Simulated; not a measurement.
# Rb2Al2F7, r2SCAN: a self-consistent calculation at fixed positions

Program: an electronic-structure code (development build), plane waves with its own PAW datasets. The cell is a crystal's, with a point defect. It was generated, and needn't be a real material.

## Input

Lengths are in Å, energies in eV and positions fractional. Keys for the starting density, mixing and convergence are left out.

```yaml
crystal:
  lattice:
    - [5.252546, 0.044433, 0.078727]
    - [0.044433, 5.131715, -0.025472]
    - [0.096536, -0.031234, 6.448899]
  atoms:
    - { symbol: Rb, position: [0.991398, 0.513694, 0.47913] }
    - { symbol: Rb, position: [0.484871, 0.01405, 0.536925] }
    - { symbol: Al, position: [0.96531, 0.018731, 0.988029] }
    - { symbol: Al, position: [0.463539, 0.511725, 5.6e-05] }
    - { symbol: F, position: [0.256767, 0.213702, 0.000754] }
    - { symbol: F, position: [0.790339, 0.284883, 0.007888] }
    - { symbol: F, position: [0.718394, 0.74276, 0.98766] }
    - { symbol: F, position: [0.992729, 0.031138, 0.298993] }
    - { symbol: F, position: [0.448394, 0.476631, 0.709289] }
    - { symbol: F, position: [0.046481, 0.003011, 0.715729] }
    - { symbol: F, position: [0.50534, 0.507973, 0.279592] }
kpoints:
  mp_grid: { grid: [4, 4, 3], shift: [0.5, 0.0, 0.5] }
magnetization:
  spin_polarized: false
scf:
  occupations: { method: fermi_dirac }
  lower_state_search: "off"
hamiltonian:
  pseudopotentials: { kind: paw }
  xc: r2scan
basis:
  ecutwfc: 500
```

## Result

- Free energy: -13319.7167 eV per cell, -1210.8833 eV per atom (its zero depends on the PAW datasets)
- Energy extrapolated to zero smearing: -13319.6856 eV per cell
- Valence electrons: 73
- k-points at the start of the run: 24
- Spin: not polarised

Electrons near each atom are the smooth valence density's integral over a sphere (radii in Å: Rb 1.40, Al 1.40, F 0.96). The spheres may overlap, only waves up to 11 Å⁻¹ are summed, and the values aren't ionic charges.

| Atom | Electrons |
|---|---|
| Rb 1 | 7.47 |
| Rb 2 | 7.48 |
| Al 3 | 4.05 |
| Al 4 | 3.27 |
| F 5 | 6.81 |
| F 6 | 6.86 |
| F 7 | 6.80 |
| F 8 | 6.73 |
| F 9 | 6.76 |
| F 10 | 6.78 |
| F 11 | 6.77 |

Long-wave Fourier components of the smooth valence density, as its integral over the cell times exp(-iG·r), in electrons:

| h k l | d, Å | Re | Im |
|---|---|---|---|
| 0 0 1 | 6.447 | 3.04 | 1.00 |
| 1 0 0 | 5.250 | 0.21 | 2.28 |
| 0 1 0 | 5.131 | -0.30 | -8.23 |
| 1 0 1 | 4.132 | 3.61 | 4.84 |
| 0 1 -1 | 4.035 | -0.15 | -7.81 |
| 1 0 -1 | 4.012 | -4.66 | 8.48 |
| 0 1 1 | 3.995 | -1.10 | -2.79 |
| 1 1 0 | 3.702 | 7.96 | -5.52 |
| 1 -1 0 | 3.638 | 20.4 | -0.66 |
| 1 1 1 | 3.229 | -3.44 | -6.83 |
| 0 0 2 | 3.223 | 6.14 | -0.31 |
| 1 -1 1 | 3.207 | 11.6 | 1.14 |
| 1 1 -1 | 3.191 | 0.66 | -3.13 |
| 1 -1 -1 | 3.131 | 7.35 | 0.70 |

This state isn't known to be the ground state.
